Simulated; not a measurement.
# Hf2Au, LDA: a self-consistent calculation at fixed positions

Program: an electronic-structure code (development build), plane waves with its own PAW datasets. The cell is strained, with displaced atoms. It was generated, and needn't be a real material.

## Input

Lengths are in Å, energies in eV and positions fractional. Keys for the starting density, mixing and convergence are left out.

```yaml
crystal:
  lattice:
    - [0.016352, 3.171985, -0.018409]
    - [3.157104, 0.016352, 0.015456]
    - [1.558969, 1.627232, -5.74438]
  atoms:
    - { symbol: Hf, position: [0.322155, 0.347583, 0.322672] }
    - { symbol: Hf, position: [0.666256, 0.640645, 0.683028] }
    - { symbol: Au, position: [0.00332, 0.034115, 0.990363] }
kpoints:
  mp_grid: { grid: [6, 6, 3], shift: [0.5, 0.5, 0.0] }
magnetization:
  spin_polarized: false
scf:
  occupations: { method: fermi_dirac }
  lower_state_search: "off"
hamiltonian:
  pseudopotentials: { kind: paw }
  xc: lda
basis:
  ecutwfc: 420
```

## Result

- Free energy: -43819.9678 eV per cell, -14606.6559 eV per atom (its zero depends on the PAW datasets)
- Energy extrapolated to zero smearing: -43819.9452 eV per cell
- Valence electrons: 71
- k-points at the start of the run: 54
- Spin: not polarised

Electrons near each atom are the smooth valence density's integral over a sphere (radii in Å: Hf 1.40, Au 1.40). The spheres may overlap, only waves up to 11 Å⁻¹ are summed, and the values aren't ionic charges.

| Atom | Electrons |
|---|---|
| Hf 1 | 24.08 |
| Hf 2 | 24.13 |
| Au 3 | 18.09 |

Long-wave Fourier components of the smooth valence density, as its integral over the cell times exp(-iG·r), in electrons:

| h k l | d, Å | Re | Im |
|---|---|---|---|
| 0 0 1 | 5.742 | -3.09 | 1.35 |
| 1 0 1 | 3.066 | -9.19 | 0.08 |
| 0 1 0 | 3.052 | -9.64 | -3.33 |
| 1 0 0 | 3.048 | -4.62 | -0.84 |
| 0 1 1 | 3.036 | -4.52 | -2.15 |
| 0 0 2 | 2.871 | -10.3 | 2.14 |
| 1 0 2 | 2.457 | 38.6 | 0.96 |
| 0 1 -1 | 2.447 | 38.1 | -0.97 |
| 1 0 -1 | 2.429 | 38.7 | 0.84 |
| 0 1 2 | 2.424 | 38.7 | -0.84 |
| 1 1 1 | 2.249 | 35.7 | 0.06 |
| 1 -1 0 | 2.226 | 35.0 | 1.58 |
| 1 1 2 | 2.095 | -3.48 | -1.27 |
| 1 1 0 | 2.093 | -3.26 | -2.54 |

This state isn't known to be the ground state.
